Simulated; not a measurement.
# Lu2Sr2Cu2S6, r2SCAN: a self-consistent calculation at fixed positions

Program: an electronic-structure code (development build), plane waves with its own PAW datasets. The cell is a slab in vacuum. It was generated, and needn't be a real material.

## Input

Lengths are in Å, energies in eV and positions fractional. Keys for the starting density, mixing and convergence are left out.

```yaml
crystal:
  lattice:
    - [10.127187, 0.0, 0.0]
    - [0.095799, -6.910968, 0.0]
    - [0.0, 0.0, 20.1511783]
  atoms:
    - { symbol: Lu, position: [0.995186, 0.080865, 0.48436387] }
    - { symbol: Lu, position: [0.505615, 0.06371, 0.49187247] }
    - { symbol: Sr, position: [0.749413, 0.557917, 0.44301311] }
    - { symbol: Sr, position: [0.238871, 0.626138, 0.53766197] }
    - { symbol: Cu, position: [0.750119, 0.234776, 0.57358399] }
    - { symbol: Cu, position: [0.250422, 0.118116, 0.57818844] }
    - { symbol: S, position: [0.917339, 0.430885, 0.55300138] }
    - { symbol: S, position: [0.447456, 0.733292, 0.42235968] }
    - { symbol: S, position: [0.060528, 0.727178, 0.42181156] }
    - { symbol: S, position: [0.557451, 0.431196, 0.55026647] }
    - { symbol: S, position: [0.755181, 0.946275, 0.50395931] }
    - { symbol: S, position: [0.249078, 0.222786, 0.47479807] }
kpoints:
  mp_grid: { grid: [2, 3, 1], shift: [0.0, 0.0, 0.0] }
magnetization:
  spin_polarized: false
scf:
  occupations: { method: methfessel_paxton, width: 0.2411 }
  lower_state_search: "off"
hamiltonian:
  pseudopotentials: { kind: paw }
  xc: r2scan
efield:
  axis: 3
  dipole_correction: true
basis:
  ecutwfc: 500
```

## Result

- Free energy: -55304.6146 eV per cell, -4608.7179 eV per atom (its zero depends on the PAW datasets)
- Energy extrapolated to zero smearing: -55304.5994 eV per cell
- Valence electrons: 144
- k-points at the start of the run: 4
- Spin: not polarised

Electrons near each atom are the smooth valence density's integral over a sphere (radii in Å: Lu 1.40, Sr 1.40, Cu 1.40, S 1.32). The spheres may overlap, only waves up to 11 Å⁻¹ are summed, and the values aren't ionic charges.

| Atom | Electrons |
|---|---|
| Lu 1 | 22.65 |
| Lu 2 | 22.66 |
| Sr 3 | 7.96 |
| Sr 4 | 7.92 |
| Cu 5 | 18.48 |
| Cu 6 | 18.31 |
| S 7 | 5.29 |
| S 8 | 5.15 |
| S 9 | 5.15 |
| S 10 | 5.21 |
| S 11 | 5.40 |
| S 12 | 5.33 |

Long-wave Fourier components of the smooth valence density, as its integral over the cell times exp(-iG·r), in electrons:

| h k l | d, Å | Re | Im |
|---|---|---|---|
| 0 0 1 | 20.151 | -135 | 9.88 |
| 1 0 0 | 10.126 | 0.26 | 2.34 |
| 0 0 2 | 10.076 | 110 | -17.1 |
| 1 0 1 | 9.048 | 0.71 | -3.55 |
| 1 0 -1 | 9.048 | -1.05 | -1.62 |
| 1 0 2 | 7.142 | -1.76 | 4.99 |
| 1 0 -2 | 7.142 | 1.57 | 1.22 |
| 0 1 0 | 6.911 | 37.1 | -38.0 |
| 0 0 3 | 6.717 | -75.9 | 19.7 |
| 0 1 1 | 6.537 | -18.9 | 38.5 |
| 0 1 -1 | 6.537 | -53.8 | 33.1 |
| 1 1 0 | 5.745 | 6.38 | -13.0 |
| 0 1 2 | 5.699 | 4.60 | -33.6 |
| 0 1 -2 | 5.699 | 63.9 | -25.9 |

This state isn't known to be the ground state.
